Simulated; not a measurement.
# Ca3NPMg4In4, PBE: a self-consistent calculation at fixed positions

Program: an electronic-structure code (development build), plane waves with its own PAW datasets. The cell is a stack of two films. It was generated, and needn't be a real material.

## Input

Lengths are in Å, energies in eV and positions fractional. Keys for the starting density, mixing and convergence are left out.

```yaml
crystal:
  lattice:
    - [4.609529, -0.022865, 0.00906]
    - [-0.022865, 4.636679, -0.046227]
    - [0.027193, -0.13874, 13.700248]
  atoms:
    - { symbol: Ca, position: [0.571617, 0.285115, 0.085673] }
    - { symbol: Ca, position: [0.029977, 0.250388, 0.268456] }
    - { symbol: Ca, position: [0.535201, 0.742479, 0.265194] }
    - { symbol: "N", position: [0.541736, 0.292152, 0.265555] }
    - { symbol: P, position: [0.018526, 0.755756, 0.098049] }
    - { symbol: Mg, position: [0.68113, 0.595833, 0.450256] }
    - { symbol: Mg, position: [0.67428, 0.617756, 0.765631] }
    - { symbol: Mg, position: [0.148937, 0.107722, 0.453132] }
    - { symbol: Mg, position: [0.16338, 0.093037, 0.754505] }
    - { symbol: In, position: [0.67056, 0.135837, 0.61138] }
    - { symbol: In, position: [0.643328, 0.129035, 0.913335] }
    - { symbol: In, position: [0.190183, 0.635893, 0.606901] }
    - { symbol: In, position: [0.204341, 0.611982, 0.918763] }
kpoints:
  mp_grid: { grid: [4, 4, 2], shift: [0.0, 0.5, 0.0] }
magnetization:
  spin_polarized: false
scf:
  occupations: { method: fermi_dirac }
  lower_state_search: "off"
hamiltonian:
  pseudopotentials: { kind: paw }
  xc: pbe
basis:
  ecutwfc: 420
```

## Result

- Free energy: -36677.9122 eV per cell, -2821.3779 eV per atom (its zero depends on the PAW datasets)
- Energy extrapolated to zero smearing: -36677.8337 eV per cell
- Valence electrons: 132
- k-points at the start of the run: 16
- Spin: not polarised

Electrons near each atom are the smooth valence density's integral over a sphere (radii in Å: Ca 1.40, N 1.02, P 1.39, Mg 1.40, In 1.40). The spheres may overlap, only waves up to 11 Å⁻¹ are summed, and the values aren't ionic charges.

| Atom | Electrons |
|---|---|
| Ca 1 | 8.63 |
| Ca 2 | 8.70 |
| Ca 3 | 8.78 |
| N 4 | 4.79 |
| P 5 | 4.32 |
| Mg 6 | 8.88 |
| Mg 7 | 8.89 |
| Mg 8 | 8.90 |
| Mg 9 | 8.90 |
| In 10 | 11.49 |
| In 11 | 11.59 |
| In 12 | 11.50 |
| In 13 | 11.46 |

Long-wave Fourier components of the smooth valence density, as its integral over the cell times exp(-iG·r), in electrons:

| h k l | d, Å | Re | Im |
|---|---|---|---|
| 0 0 1 | 13.698 | -5.46 | 10.5 |
| 0 0 2 | 6.849 | -3.31 | 3.13 |
| 0 1 0 | 4.636 | -3.35 | -8.50 |
| 1 0 0 | 4.609 | -10.2 | 3.16 |
| 0 0 3 | 4.566 | 0.50 | 16.1 |
| 0 1 -1 | 4.418 | 4.47 | -5.98 |
| 1 0 1 | 4.374 | -2.72 | 4.29 |
| 0 1 1 | 4.365 | -8.14 | 0.61 |
| 1 0 -1 | 4.364 | -10.1 | -2.30 |
| 0 1 -2 | 3.875 | 0.71 | 1.41 |
| 1 0 2 | 3.831 | 2.63 | -0.77 |
| 1 0 -2 | 3.817 | 0.35 | -2.00 |
| 0 1 2 | 3.804 | -3.25 | 0.18 |
| 0 0 4 | 3.425 | 5.23 | 4.99 |

This state isn't known to be the ground state.
